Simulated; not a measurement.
# Sc2P2F8, a composed functional: a self-consistent calculation at fixed positions

Program: an electronic-structure code (development build), plane waves with its own PAW datasets. The cell is disordered. It was generated, and needn't be a real material.

## Input

Lengths are in Å, energies in eV and positions fractional. Keys for the starting density, mixing and convergence are left out.

```yaml
crystal:
  lattice:
    - [6.059863, -0.243509, -0.783771]
    - [0.706919, 5.267339, 0.500041]
    - [-1.032479, 0.1491, 5.316661]
  atoms:
    - { symbol: Sc, position: [0.416251, 0.815042, 0.63237] }
    - { symbol: Sc, position: [0.979971, 0.208253, 0.133894] }
    - { symbol: P, position: [0.616079, 0.389868, 0.396725] }
    - { symbol: P, position: [0.548739, 0.989343, 0.163515] }
    - { symbol: F, position: [0.958887, 0.175088, 0.623656] }
    - { symbol: F, position: [0.080606, 0.858227, 0.85053] }
    - { symbol: F, position: [0.50451, 0.351719, 0.905433] }
    - { symbol: F, position: [0.183062, 0.370167, 0.788885] }
    - { symbol: F, position: [0.31033, 0.354407, 0.526046] }
    - { symbol: F, position: [0.840671, 0.567175, 0.723605] }
    - { symbol: F, position: [0.822862, 0.883771, 0.550091] }
    - { symbol: F, position: [0.301149, 0.587493, 0.0309] }
kpoints:
  mp_grid: { grid: [3, 4, 4], shift: [0.0, 0.0, 0.0] }
magnetization:
  spin_polarized: false
scf:
  occupations: { method: tetrahedron }
  lower_state_search: "off"
hamiltonian:
  pseudopotentials: { kind: paw }
  xc: { exchange: { pbe: 0.22, rpw86: 0.78 }, correlation: pbe }
basis:
  ecutwfc: 420
```

## Result

- Free energy: -12328.3224 eV per cell, -1027.3602 eV per atom (its zero depends on the PAW datasets)
- Valence electrons: 88
- k-points at the start of the run: 26
- Spin: not polarised

Electrons near each atom are the smooth valence density's integral over a sphere (radii in Å: Sc 1.40, P 1.39, F 0.96). The spheres may overlap, only waves up to 11 Å⁻¹ are summed, and the values aren't ionic charges.

| Atom | Electrons |
|---|---|
| Sc 1 | 9.07 |
| Sc 2 | 9.04 |
| P 3 | 3.98 |
| P 4 | 4.13 |
| F 5 | 6.62 |
| F 6 | 6.62 |
| F 7 | 6.65 |
| F 8 | 6.60 |
| F 9 | 6.64 |
| F 10 | 6.62 |
| F 11 | 6.62 |
| F 12 | 6.61 |

Long-wave Fourier components of the smooth valence density, as its integral over the cell times exp(-iG·r), in electrons:

| h k l | d, Å | Re | Im |
|---|---|---|---|
| 1 0 0 | 5.763 | 4.95 | -7.99 |
| 0 1 0 | 5.279 | -5.41 | -7.74 |
| 0 0 1 | 5.100 | -1.90 | 22.7 |
| 1 0 -1 | 4.643 | -3.62 | -13.2 |
| 1 1 0 | 4.139 | 6.34 | 2.14 |
| 0 1 1 | 3.923 | -12.8 | -7.94 |
| 1 -1 0 | 3.686 | 10.2 | 14.1 |
| 1 -1 -1 | 3.523 | -11.4 | -7.87 |
| 0 1 -1 | 3.457 | -0.39 | 2.31 |
| 1 1 -1 | 3.450 | 11.2 | 6.96 |
| 1 0 1 | 3.320 | 4.87 | -3.11 |
| 1 1 1 | 3.020 | 8.98 | -0.59 |
| 2 0 -1 | 2.955 | 12.1 | -11.9 |
| 2 0 0 | 2.882 | 5.79 | 14.0 |

This state isn't known to be the ground state.
